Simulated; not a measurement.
# O2SC2H6, r2SCAN: a self-consistent calculation at fixed positions

Program: an electronic-structure code (development build), plane waves with its own PAW datasets. The system is an isolated atom, molecule or cluster in a periodic box.

## Input

Lengths are in Å, energies in eV and positions fractional. Keys for the starting density, mixing and convergence are left out.

```yaml
crystal:
  lattice:
    - [13.373452, 0.0, 0.0]
    - [0.0, 13.904667, 0.0]
    - [0.0, 0.0, 13.660817]
  atoms:
    - { symbol: O, position: [0.629738262, 0.49778107, 0.51893668] }
    - { symbol: S, position: [0.598724231, 0.510950154, 0.397352027] }
    - { symbol: O, position: [0.46201461, 0.498682513, 0.411804374] }
    - { symbol: C, position: [0.441996107, 0.39417529, 0.428160106] }
    - { symbol: C, position: [0.596792029, 0.580261054, 0.566958114] }
    - { symbol: H, position: [0.471379818, 0.356116243, 0.362473044] }
    - { symbol: H, position: [0.370261738, 0.390526926, 0.441059596] }
    - { symbol: H, position: [0.489577626, 0.371141515, 0.494951363] }
    - { symbol: H, position: [0.615577694, 0.58006898, 0.637526956] }
    - { symbol: H, position: [0.50751182, 0.596623947, 0.554713068] }
    - { symbol: H, position: [0.628195855, 0.643883757, 0.526841163] }
kpoints:
  mp_grid: { grid: [1, 1, 1], shift: [0.0, 0.0, 0.0] }
magnetization:
  spin_polarized: false
scf:
  occupations: { method: fixed }
  lower_state_search: "off"
hamiltonian:
  pseudopotentials: { kind: paw }
  xc: r2scan
basis:
  ecutwfc: 500
```

## Result

- Free energy: -2638.3713 eV per cell, -239.8519 eV per atom (its zero depends on the PAW datasets)
- Valence electrons: 32
- k-points at the start of the run: 1
- Spin: not polarised

Electrons near each atom are the smooth valence density's integral over a sphere (radii in Å: O 0.95, S 1.32, C 1.06, H 0.66). The spheres may overlap, only waves up to 11 Å⁻¹ are summed, and the values aren't ionic charges.

| Atom | Electrons |
|---|---|
| O 1 | 5.87 |
| S 2 | 5.59 |
| O 3 | 5.69 |
| C 4 | 4.63 |
| C 5 | 4.79 |
| H 6 | 0.86 |
| H 7 | 1.04 |
| H 8 | 0.81 |
| H 9 | 1.01 |
| H 10 | 0.74 |
| H 11 | 0.86 |

Long-wave Fourier components of the smooth valence density, as its integral over the cell times exp(-iG·r), in electrons:

| h k l | d, Å | Re | Im |
|---|---|---|---|
| 0 1 0 | 13.905 | -28.4 | -0.53 |
| 0 0 1 | 13.661 | -27.6 | -5.91 |
| 1 0 0 | 13.373 | -26.2 | 7.53 |
| 0 1 1 | 9.745 | 21.5 | 5.82 |
| 0 1 -1 | 9.745 | 27.4 | -4.97 |
| 1 1 0 | 9.639 | 19.7 | -6.33 |
| 1 -1 0 | 9.639 | 26.6 | -8.07 |
| 1 0 1 | 9.556 | 20.8 | -1.18 |
| 1 0 -1 | 9.556 | 24.3 | -12.2 |
| 1 1 1 | 7.876 | -13.0 | 0.68 |
| 1 1 -1 | 7.876 | -20.8 | 10.7 |
| 1 -1 1 | 7.876 | -24.1 | 2.09 |
| 1 -1 -1 | 7.876 | -21.7 | 12.1 |
| 0 2 0 | 6.952 | 19.6 | 0.17 |

This state isn't known to be the ground state.
